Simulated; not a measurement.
# Zn4S4, r2SCAN: a self-consistent calculation at fixed positions

Program: an electronic-structure code (development build), plane waves with its own PAW datasets. The cell matches entry 9013305 of the Crystallography Open Database, at 1.010 times its volume per atom.

## Input

Lengths are in Å, energies in eV and positions fractional. Keys for the starting density, mixing and convergence are left out.

```yaml
crystal:
  lattice:
    - [3.835089, 0.0, 0.0]
    - [-1.9175445, 3.3212892, 0.0]
    - [0.0, 0.0, 12.56057609]
  atoms:
    - { symbol: Zn, position: [0.0, 0.0, 0.0] }
    - { symbol: Zn, position: [0.0, 0.0, 0.5] }
    - { symbol: Zn, position: [0.33333, 0.66667, 0.25] }
    - { symbol: Zn, position: [0.66666, 0.33333, 0.75] }
    - { symbol: S, position: [0.0, 0.0, 0.1875] }
    - { symbol: S, position: [0.0, 0.0, 0.6875] }
    - { symbol: S, position: [0.33333, 0.66667, 0.4375] }
    - { symbol: S, position: [0.66666, 0.33333, 0.9375] }
kpoints:
  mp_grid: { grid: [5, 5, 2], shift: [0.0, 0.0, 0.5] }
magnetization:
  spin_polarized: false
scf:
  occupations: { method: fermi_dirac }
  lower_state_search: "off"
hamiltonian:
  pseudopotentials: { kind: paw }
  xc: r2scan
basis:
  ecutwfc: 500
```

## Result

- Free energy: -16933.7541 eV per cell, -2116.7193 eV per atom (its zero depends on the PAW datasets)
- Energy extrapolated to zero smearing: -16933.7541 eV per cell
- Valence electrons: 72
- k-points at the start of the run: 5
- Spin: not polarised

Electrons near each atom are the smooth valence density's integral over a sphere (radii in Å: Zn 1.40, S 1.32). The spheres may overlap, only waves up to 11 Å⁻¹ are summed, and the values aren't ionic charges.

| Atom | Electrons |
|---|---|
| Zn 1 | 11.42 |
| Zn 2 | 11.42 |
| Zn 3 | 11.43 |
| Zn 4 | 11.43 |
| S 5 | 5.46 |
| S 6 | 5.46 |
| S 7 | 5.46 |
| S 8 | 5.46 |

Long-wave Fourier components of the smooth valence density, as its integral over the cell times exp(-iG·r), in electrons:

| h k l | d, Å | Re | Im |
|---|---|---|---|
| 1 0 0 | 3.321 | 12.0 | 0.00 |
| 1 -1 0 | 3.321 | 12.0 | 0.00 |
| 0 1 0 | 3.321 | 12.0 | 0.00 |
| 1 0 1 | 3.211 | -17.0 | 4.76 |
| 1 0 -1 | 3.211 | 17.0 | 4.76 |
| 1 -1 1 | 3.211 | 17.0 | -4.76 |
| 1 -1 -1 | 3.211 | -17.0 | -4.76 |
| 0 1 1 | 3.211 | 17.0 | -4.76 |
| 0 1 -1 | 3.211 | -17.0 | -4.76 |
| 0 0 4 | 3.140 | 34.4 | 11.5 |
| 1 0 2 | 2.936 | 19.5 | -5.42 |
| 1 0 -2 | 2.936 | 19.5 | 5.42 |
| 0 1 2 | 2.936 | 19.5 | -5.42 |
| 0 1 -2 | 2.936 | 19.5 | 5.42 |

This state isn't known to be the ground state.
